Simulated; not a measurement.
# VO3Ca, r2SCAN: a self-consistent calculation at fixed positions

Program: an electronic-structure code (development build), plane waves with its own PAW datasets. The cell is a known structure type with other elements put in, at an estimated volume. It was generated, and needn't be a real material.

## Input

Lengths are in Å, energies in eV and positions fractional. Keys for the starting density, mixing and convergence are left out.

```yaml
crystal:
  lattice:
    - [3.91631438, 0.0, 0.0]
    - [0.0, 3.91631438, 0.0]
    - [0.0, 0.0, 3.91631438]
  atoms:
    - { symbol: V, position: [0.0, 0.0, 0.0], spin: 1.0 }
    - { symbol: O, position: [0.5, 0.0, 0.0] }
    - { symbol: O, position: [0.0, 0.5, 0.0] }
    - { symbol: O, position: [0.0, 0.0, 0.5] }
    - { symbol: Ca, position: [0.5, 0.5, 0.5] }
kpoints:
  mp_grid: { grid: [5, 5, 5], shift: [0.5, 0.5, 0.5] }
magnetization:
  spin_polarized: true
scf:
  occupations: { method: fermi_dirac, width: 0.0142 }
hamiltonian:
  pseudopotentials: { kind: paw }
  xc: r2scan
basis:
  ecutwfc: 500
```

## Result

- Free energy: -6451.2401 eV per cell, -1290.2480 eV per atom (its zero depends on the PAW datasets)
- Energy extrapolated to zero smearing: -6451.2397 eV per cell
- Valence electrons: 41
- k-points at the start of the run: 63 (the crystal's symmetry wasn't imposed)
- Spin: collinear
- Total spin moment of the cell: about 1.0 μB

Electrons near each atom are the smooth valence density's integral over a sphere (radii in Å: V 1.40, O 0.95, Ca 1.40). The spheres may overlap, only waves up to 11 Å⁻¹ are summed, and the values aren't ionic charges. The spin moments are the program's own, from other spheres that don't overlap.

| Atom | Electrons | Spin moment, μB |
|---|---|---|
| V 1 | 13.06 | 0.85 |
| O 2 | 5.72 | -0.03 |
| O 3 | 5.72 | -0.02 |
| O 4 | 5.72 | -0.03 |
| Ca 5 | 8.28 | 0.00 |

Long-wave Fourier components of the smooth valence density, as its integral over the cell times exp(-iG·r), in electrons:

| h k l | d, Å | Re | Im |
|---|---|---|---|
| 0 0 1 | 3.916 | 8.00 | 0.00 |
| 0 1 0 | 3.916 | 7.96 | 0.00 |
| 1 0 0 | 3.916 | 8.00 | 0.00 |
| 0 1 1 | 2.769 | 8.57 | 0.00 |
| 0 1 -1 | 2.769 | 8.57 | 0.00 |
| 1 0 1 | 2.769 | 8.56 | 0.00 |
| 1 0 -1 | 2.769 | 8.60 | 0.00 |
| 1 1 0 | 2.769 | 8.57 | 0.00 |
| 1 -1 0 | 2.769 | 8.57 | 0.00 |
| 1 1 1 | 2.261 | -8.42 | 0.00 |
| 1 1 -1 | 2.261 | -8.40 | 0.00 |
| 1 -1 1 | 2.261 | -8.42 | 0.00 |
| 1 -1 -1 | 2.261 | -8.40 | 0.00 |
| 0 0 2 | 1.958 | 17.8 | 0.00 |

This state isn't known to be the ground state.
